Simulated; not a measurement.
# InVO3, r2SCANh: a self-consistent calculation at fixed positions

Program: an electronic-structure code (development build), plane waves with its own PAW datasets. The cell is a known structure type with other elements put in, then strained and with its atoms displaced. It was generated, and needn't be a real material.

## Input

Lengths are in Å, energies in eV and positions fractional. Keys for the starting density, mixing and convergence are left out.

```yaml
crystal:
  lattice:
    - [3.705777, 0.019801, 0.049752]
    - [0.019801, 3.776575, -0.052395]
    - [0.061168, -0.064418, 4.749539]
  atoms:
    - { symbol: In, position: [0.99269, 0.991627, 0.00144] }
    - { symbol: V, position: [0.48906, 0.495933, 0.569783], spin: 2.0 }
    - { symbol: O, position: [0.502255, 0.504802, 0.211871] }
    - { symbol: O, position: [0.497956, 0.994091, 0.684588] }
    - { symbol: O, position: [0.999572, 0.501616, 0.694112] }
kpoints:
  mp_grid: { grid: [5, 5, 4], shift: [0, 0, 0] }
magnetization:
  spin_polarized: true
scf:
  occupations: { method: methfessel_paxton, width: 0.2421 }
hamiltonian:
  pseudopotentials: { kind: paw }
  xc: r2scanh
basis:
  ecutwfc: 500
```

## Result

- Free energy: -10235.0981 eV per cell, -2047.0196 eV per atom (its zero depends on the PAW datasets)
- Energy extrapolated to zero smearing: -10235.0980 eV per cell
- Valence electrons: 44
- k-points at the start of the run: 51
- Spin: collinear
- Total spin moment of the cell: about 0.2 μB

Electrons near each atom are the smooth valence density's integral over a sphere (radii in Å: In 1.40, V 1.40, O 0.95). The spheres may overlap, only waves up to 11 Å⁻¹ are summed, and the values aren't ionic charges. The spin moments are the program's own, from other spheres that don't overlap.

| Atom | Electrons | Spin moment, μB |
|---|---|---|
| In 1 | 11.22 | -0.14 |
| V 2 | 13.38 | 0.65 |
| O 3 | 5.67 | -0.12 |
| O 4 | 5.74 | -0.05 |
| O 5 | 5.75 | -0.05 |

Long-wave Fourier components of the smooth valence density, as its integral over the cell times exp(-iG·r), in electrons:

| h k l | d, Å | Re | Im |
|---|---|---|---|
| 0 0 1 | 4.747 | -2.20 | 9.10 |
| 0 1 0 | 3.775 | -5.44 | 0.62 |
| 1 0 0 | 3.705 | -5.39 | -0.22 |
| 0 1 -1 | 2.995 | 13.6 | -0.23 |
| 1 0 1 | 2.959 | 14.3 | 1.83 |
| 0 1 1 | 2.916 | 13.3 | 1.24 |
| 1 0 -1 | 2.884 | 13.3 | -0.08 |
| 1 1 0 | 2.659 | 9.90 | 1.01 |
| 1 -1 0 | 2.630 | 9.86 | 0.40 |
| 0 0 2 | 2.373 | 1.63 | -12.2 |
| 1 -1 1 | 2.338 | 3.32 | -7.98 |
| 1 1 -1 | 2.320 | 3.65 | 7.63 |
| 1 1 1 | 2.319 | 3.10 | -7.57 |
| 1 -1 -1 | 2.264 | 3.37 | 7.08 |

This state isn't known to be the ground state. A hybrid can settle in a wrong state on a partly filled d or f shell, so these values are doubtful.
